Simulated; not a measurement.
# Se2Ge2Tl2, HSE06: a self-consistent calculation at fixed positions

Program: an electronic-structure code (development build), plane waves with its own PAW datasets. The cell is a known structure type with other elements put in, at an estimated volume. It was generated, and needn't be a real material.

## Input

Lengths are in Å, energies in eV and positions fractional. Keys for the starting density, mixing and convergence are left out.

```yaml
crystal:
  lattice:
    - [3.890621, 0.0, 0.0]
    - [0.0, 3.890621, 0.0]
    - [0.0, 0.0, 8.645824]
  atoms:
    - { symbol: Se, position: [0.0, 0.5, 0.618] }
    - { symbol: Se, position: [0.5, 0.0, 0.382] }
    - { symbol: Ge, position: [0.0, 0.0, 0.0] }
    - { symbol: Ge, position: [0.5, 0.5, 0.0] }
    - { symbol: Tl, position: [0.0, 0.5, 0.267] }
    - { symbol: Tl, position: [0.5, 0.0, 0.733] }
kpoints:
  mp_grid: { grid: [3, 3, 1], shift: [0, 0, 0] }
magnetization:
  spin_polarized: false
scf:
  occupations: { method: fermi_dirac }
hamiltonian:
  pseudopotentials: { kind: paw }
  xc: hse06
total_charge: -1
basis:
  ecutwfc: 420
```

## Result

The hybrid ran on the mesh above. Its free energy and density were then corrected to a 5×5×2 mesh, by adding the change that a PBE run showed between the two meshes.

- Free energy: -42415.1203 eV per cell, -7069.1867 eV per atom (its zero depends on the PAW datasets)
- Valence electrons: 87
- k-points at the start of the run: 3
- Spin: not polarised

Electrons near each atom are the smooth valence density's integral over a sphere (radii in Å: Se 1.40, Ge 1.40, Tl 1.40). The spheres may overlap, only waves up to 11 Å⁻¹ are summed, and the values aren't ionic charges.

| Atom | Electrons |
|---|---|
| Se 1 | 15.05 |
| Se 2 | 15.05 |
| Ge 3 | 12.89 |
| Ge 4 | 12.89 |
| Tl 5 | 11.36 |
| Tl 6 | 11.36 |

Long-wave Fourier components of the smooth valence density, as its integral over the cell times exp(-iG·r), in electrons:

| h k l | d, Å | Re | Im |
|---|---|---|---|
| 0 0 1 | 8.646 | 1.51 | 0.00 |
| 0 0 2 | 4.323 | 6.98 | 0.00 |
| 0 1 1 | 3.548 | 0.00 | -0.19 |
| 0 1 -1 | 3.548 | 0.00 | 0.19 |
| 1 0 1 | 3.548 | 0.00 | 0.19 |
| 1 0 -1 | 3.548 | 0.00 | -0.19 |
| 0 1 2 | 2.892 | 0.00 | 18.4 |
| 0 1 -2 | 2.892 | 0.00 | -18.4 |
| 1 0 2 | 2.892 | 0.00 | -18.4 |
| 1 0 -2 | 2.892 | 0.00 | 18.4 |
| 0 0 3 | 2.882 | 35.9 | 0.00 |
| 1 1 0 | 2.751 | -14.8 | 0.00 |
| 1 -1 0 | 2.751 | -14.8 | 0.00 |
| 1 1 1 | 2.622 | 33.5 | 0.00 |

This state isn't known to be the ground state.
